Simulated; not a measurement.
# RbO3I, r2SCANh: a self-consistent calculation at fixed positions

Program: an electronic-structure code (development build), plane waves with its own PAW datasets. The cell is a crystal's, with a point defect. It was generated, and needn't be a real material.

## Input

Lengths are in Å, energies in eV and positions fractional. Keys for the starting density, mixing and convergence are left out.

```yaml
crystal:
  lattice:
    - [4.62201, -0.026556, -0.009718]
    - [-0.026556, 4.504375, -0.00256]
    - [-0.009718, -0.00256, 4.523619]
  atoms:
    - { symbol: Rb, position: [0.024086, 0.988232, 0.019981] }
    - { symbol: O, position: [0.483883, 0.442592, 0.452914] }
    - { symbol: I, position: [0.507674, 0.498752, 0.969686] }
    - { symbol: O, position: [0.019216, 0.552084, 0.516394] }
    - { symbol: O, position: [0.537559, 0.019775, 0.452889] }
kpoints:
  mp_grid: { grid: [2, 2, 2], shift: [0, 0, 0] }
magnetization:
  spin_polarized: false
scf:
  occupations: { method: fermi_dirac, width: 0.0421 }
hamiltonian:
  pseudopotentials: { kind: paw }
  xc: r2scanh
basis:
  ecutwfc: 500
```

## Result

The hybrid ran on the mesh above. Its free energy and density were then corrected to a 4×4×4 mesh, by adding the change that an r2SCAN run showed between the two meshes.

- Free energy: -12499.3165 eV per cell, -2499.8633 eV per atom (its zero depends on the PAW datasets)
- Valence electrons: 44
- k-points at the start of the run: 8
- Spin: not polarised

Electrons near each atom are the smooth valence density's integral over a sphere (radii in Å: Rb 1.40, O 0.95, I 1.40). The spheres may overlap, only waves up to 11 Å⁻¹ are summed, and the values aren't ionic charges.

| Atom | Electrons |
|---|---|
| Rb 1 | 7.52 |
| O 2 | 5.34 |
| I 3 | 14.91 |
| O 4 | 5.23 |
| O 5 | 5.25 |

Long-wave Fourier components of the smooth valence density, as the integral over the cell of the density times exp(-iG·r), in electrons:

| h k l | d, Å | Re | Im |
|---|---|---|---|
| 1 0 0 | 4.622 | -11.9 | -0.24 |
| 0 0 1 | 4.524 | 3.66 | -0.78 |
| 0 1 0 | 4.504 | -11.3 | -0.44 |
| 1 -1 0 | 3.245 | 10.2 | -3.19 |
| 1 0 -1 | 3.240 | -2.17 | -0.68 |
| 1 0 1 | 3.226 | -2.05 | 0.28 |
| 1 1 0 | 3.207 | 10.6 | 4.77 |
| 0 1 -1 | 3.194 | -1.33 | 3.96 |
| 0 1 1 | 3.190 | -2.71 | -2.24 |
| 1 -1 -1 | 2.639 | 16.2 | -0.81 |
| 1 -1 1 | 2.634 | 16.0 | 0.97 |
| 1 1 -1 | 2.621 | 15.0 | -6.17 |
| 1 1 1 | 2.612 | 16.3 | -4.28 |
| 2 0 0 | 2.311 | 19.9 | -3.19 |

This state isn't known to be the ground state.
